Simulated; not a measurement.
# Sn4Tm4Pd8, PBE: a self-consistent calculation at fixed positions

Program: an electronic-structure code (development build), plane waves with its own PAW datasets. The cell is a slab in vacuum. It was generated, and needn't be a real material.

## Input

Lengths are in Å, energies in eV and positions fractional. Keys for the starting density, mixing and convergence are left out.

```yaml
crystal:
  lattice:
    - [4.745123, 0.0, 0.0]
    - [2.484969, -4.020617, 0.0]
    - [0.0, 0.0, 28.437838]
  atoms:
    - { symbol: Sn, position: [0.192763, 0.244887, 0.087089] }
    - { symbol: Sn, position: [0.529178, 0.600362, 0.229115] }
    - { symbol: Sn, position: [0.885623, 0.98383, 0.366031] }
    - { symbol: Sn, position: [0.215853, 0.340807, 0.507061] }
    - { symbol: Tm, position: [0.553862, 0.550873, 0.016905] }
    - { symbol: Tm, position: [0.877301, 0.903423, 0.154822] }
    - { symbol: Tm, position: [0.207998, 0.296822, 0.301146] }
    - { symbol: Tm, position: [0.562118, 0.671909, 0.440286] }
    - { symbol: Pd, position: [0.565659, 0.558113, 0.124129] }
    - { symbol: Pd, position: [0.870905, 0.974472, 0.26106] }
    - { symbol: Pd, position: [0.225801, 0.341965, 0.406191] }
    - { symbol: Pd, position: [0.551435, 0.699134, 0.545725] }
    - { symbol: Pd, position: [0.901816, 0.869628, 0.051553] }
    - { symbol: Pd, position: [0.217519, 0.269717, 0.191935] }
    - { symbol: Pd, position: [0.545325, 0.643779, 0.332947] }
    - { symbol: Pd, position: [0.891305, 0.013231, 0.477107] }
kpoints:
  mp_grid: { grid: [5, 5, 1], shift: [0.5, 0.0, 0.0] }
magnetization:
  spin_polarized: false
scf:
  occupations: { method: fermi_dirac }
  lower_state_search: "off"
hamiltonian:
  pseudopotentials: { kind: paw }
  xc: pbe
basis:
  ecutwfc: 420
```

## Result

- Free energy: -131534.2193 eV per cell, -8220.8887 eV per atom (its zero depends on the PAW datasets)
- Energy extrapolated to zero smearing: -131533.3211 eV per cell
- Valence electrons: 292
- k-points at the start of the run: 13
- Spin: not polarised

Electrons near each atom are the smooth valence density's integral over a sphere (radii in Å: Sn 1.40, Tm 1.40, Pd 1.40). The spheres may overlap, only waves up to 11 Å⁻¹ are summed, and the values aren't ionic charges.

| Atom | Electrons |
|---|---|
| Sn 1 | 12.30 |
| Sn 2 | 12.27 |
| Sn 3 | 12.27 |
| Sn 4 | 12.22 |
| Tm 5 | 20.86 |
| Tm 6 | 21.02 |
| Tm 7 | 20.99 |
| Tm 8 | 20.98 |
| Pd 9 | 17.33 |
| Pd 10 | 17.31 |
| Pd 11 | 17.31 |
| Pd 12 | 17.05 |
| Pd 13 | 17.33 |
| Pd 14 | 17.30 |
| Pd 15 | 17.34 |
| Pd 16 | 17.23 |

Long-wave Fourier components of the smooth valence density, as its integral over the cell times exp(-iG·r), in electrons:

| h k l | d, Å | Re | Im |
|---|---|---|---|
| 0 0 1 | 28.438 | -26.2 | -158 |
| 0 0 2 | 14.219 | 30.5 | -10.9 |
| 0 0 3 | 9.479 | -20.5 | -38.6 |
| 0 0 4 | 7.109 | 21.4 | -15.8 |
| 0 0 5 | 5.688 | -12.0 | -10.1 |
| 0 0 6 | 4.740 | 20.8 | -3.88 |
| 1 1 0 | 4.136 | 6.35 | -9.83 |
| 1 1 1 | 4.093 | 26.6 | 18.4 |
| 1 1 -1 | 4.093 | 9.46 | 12.4 |
| 0 0 7 | 4.062 | 23.2 | -22.1 |
| 1 0 0 | 4.036 | -15.3 | 10.9 |
| 0 1 0 | 4.021 | -17.3 | 18.1 |
| 1 0 1 | 3.996 | 6.92 | 5.83 |
| 1 0 -1 | 3.996 | 9.18 | 18.9 |

This state isn't known to be the ground state.
